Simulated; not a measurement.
# S6Tl6B2, a composed functional: a self-consistent calculation at fixed positions

Program: an electronic-structure code (development build), plane waves with its own PAW datasets. The cell matches entry 1511323 of the Crystallography Open Database, at 1.016 times its volume per atom.

## Input

Lengths are in Å, energies in eV and positions fractional. Keys for the starting density, mixing and convergence are left out.

```yaml
crystal:
  lattice:
    - [5.473529, 0.0, 0.0]
    - [0.0, 9.751609, 0.0]
    - [-0.951232, 0.0, 6.658683]
  atoms:
    - { symbol: S, position: [0.6772, 0.25, 0.4384] }
    - { symbol: S, position: [0.3228, 0.75, 0.5616] }
    - { symbol: Tl, position: [0.7298, 0.5553, 0.329] }
    - { symbol: Tl, position: [0.2702, 0.0553, 0.671] }
    - { symbol: Tl, position: [0.2702, 0.4447, 0.671] }
    - { symbol: Tl, position: [0.7298, 0.9447, 0.329] }
    - { symbol: B, position: [0.396, 0.25, 0.254] }
    - { symbol: B, position: [0.604, 0.75, 0.746] }
    - { symbol: S, position: [0.2461, 0.0858, 0.1722] }
    - { symbol: S, position: [0.7539, 0.5858, 0.8278] }
    - { symbol: S, position: [0.7539, 0.9142, 0.8278] }
    - { symbol: S, position: [0.2461, 0.4142, 0.1722] }
    - { symbol: Tl, position: [0.8232, 0.25, 0.9746] }
    - { symbol: Tl, position: [0.1768, 0.75, 0.0254] }
kpoints:
  mp_grid: { grid: [4, 2, 3], shift: [0.5, 0.5, 0.5] }
magnetization:
  spin_polarized: false
scf:
  occupations: { method: fermi_dirac, width: 0.0388 }
  lower_state_search: "off"
hamiltonian:
  pseudopotentials: { kind: paw }
  xc: { exchange: { slater: 0.25, pbe: 0.75 }, correlation: lda }
basis:
  ecutwfc: 420
```

## Result

- Free energy: -74410.5194 eV per cell, -5315.0371 eV per atom (its zero depends on the PAW datasets)
- Energy extrapolated to zero smearing: -74410.5194 eV per cell
- Valence electrons: 120
- k-points at the start of the run: 6
- Spin: not polarised

Electrons near each atom are the smooth valence density's integral over a sphere (radii in Å: S 1.32, Tl 1.40, B 1.15). The spheres may overlap, only waves up to 11 Å⁻¹ are summed, and the values aren't ionic charges.

| Atom | Electrons |
|---|---|
| S 1 | 5.43 |
| S 2 | 5.43 |
| Tl 3 | 11.17 |
| Tl 4 | 11.17 |
| Tl 5 | 11.17 |
| Tl 6 | 11.17 |
| B 7 | 3.22 |
| B 8 | 3.22 |
| S 9 | 5.45 |
| S 10 | 5.45 |
| S 11 | 5.45 |
| S 12 | 5.45 |
| Tl 13 | 11.18 |
| Tl 14 | 11.18 |

Long-wave Fourier components of the smooth valence density, as the integral over the cell of the density times exp(-iG·r), in electrons:

| h k l | d, Å | Re | Im |
|---|---|---|---|
| 0 0 1 | 6.659 | 0.75 | 0.00 |
| 0 1 1 | 5.499 | -1.04 | 0.00 |
| 0 1 -1 | 5.499 | 1.04 | 0.00 |
| 1 0 0 | 5.418 | -3.41 | 0.00 |
| 0 2 0 | 4.876 | 5.89 | 0.00 |
| 1 1 0 | 4.736 | 0.58 | 0.00 |
| 1 -1 0 | 4.736 | -0.58 | 0.00 |
| 1 0 -1 | 4.528 | -1.45 | 0.00 |
| 1 1 -1 | 4.107 | 7.37 | 0.00 |
| 1 -1 -1 | 4.107 | -7.37 | 0.00 |
| 1 0 1 | 3.939 | 27.9 | 0.00 |
| 0 2 1 | 3.934 | -19.5 | 0.00 |
| 0 2 -1 | 3.934 | -19.5 | 0.00 |
| 1 1 1 | 3.652 | 14.2 | 0.00 |

This state isn't known to be the ground state.
